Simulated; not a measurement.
# MgAlF5, a composed functional: a self-consistent calculation at fixed positions

Program: an electronic-structure code (development build), plane waves with its own PAW datasets. The cell is strained, with displaced atoms. It was generated, and needn't be a real material.

## Input

Lengths are in Å, energies in eV and positions fractional. Keys for the starting density, mixing and convergence are left out.

```yaml
crystal:
  lattice:
    - [0.037466, 0.083051, 3.601931]
    - [3.814001, -3.031842, 1.767629]
    - [3.804845, 3.065446, -1.690773]
  atoms:
    - { symbol: Mg, position: [0.00047, 0.972926, 0.971059] }
    - { symbol: Al, position: [0.008291, 0.52323, 0.469267] }
    - { symbol: F, position: [0.950079, 0.743618, 0.722059] }
    - { symbol: F, position: [0.960259, 0.292834, 0.250584] }
    - { symbol: F, position: [0.487821, 0.500186, 0.524679] }
    - { symbol: F, position: [0.751409, 0.790724, 0.235733] }
    - { symbol: F, position: [0.261341, 0.169165, 0.782875] }
kpoints:
  mp_grid: { grid: [6, 4, 4], shift: [0.0, 0.0, 0.5] }
magnetization:
  spin_polarized: false
scf:
  occupations: { method: fermi_dirac, width: 0.1312 }
  lower_state_search: "off"
hamiltonian:
  pseudopotentials: { kind: paw }
  xc: { exchange: { pbe: 0.45, rpw86: 0.55 }, correlation: lda }
basis:
  ecutwfc: 420
```

## Result

- Free energy: -6615.7190 eV per cell, -945.1027 eV per atom (its zero depends on the PAW datasets)
- Energy extrapolated to zero smearing: -6615.7190 eV per cell
- Valence electrons: 48
- k-points at the start of the run: 48
- Spin: not polarised

Electrons near each atom are the smooth valence density's integral over a sphere (radii in Å: Mg 1.40, Al 1.40, F 0.96). The spheres may overlap, only waves up to 11 Å⁻¹ are summed, and the values aren't ionic charges.

| Atom | Electrons |
|---|---|
| Mg 1 | 9.33 |
| Al 2 | 5.99 |
| F 3 | 6.83 |
| F 4 | 6.80 |
| F 5 | 6.87 |
| F 6 | 6.88 |
| F 7 | 6.76 |

Long-wave Fourier components of the smooth valence density, as its integral over the cell times exp(-iG·r), in electrons:

| h k l | d, Å | Re | Im |
|---|---|---|---|
| 0 0 1 | 4.816 | 1.17 | 2.08 |
| 0 1 0 | 4.778 | 3.17 | 2.34 |
| 0 1 1 | 3.809 | 13.8 | 2.90 |
| 1 1 0 | 3.279 | -0.59 | 0.50 |
| 1 0 -1 | 3.229 | 0.09 | -0.19 |
| 1 0 0 | 3.173 | 12.6 | 2.68 |
| 0 1 -1 | 3.088 | 14.6 | -3.50 |
| 1 1 -1 | 3.049 | 7.75 | -1.50 |
| 1 1 1 | 2.465 | -5.85 | 0.34 |
| 1 -1 -1 | 2.412 | -9.99 | -6.01 |
| 0 0 2 | 2.408 | -7.81 | 0.45 |
| 1 2 0 | 2.395 | -14.0 | -0.16 |
| 0 2 0 | 2.389 | -4.65 | 2.42 |
| 1 0 -2 | 2.365 | -10.2 | -5.47 |

This state isn't known to be the ground state.
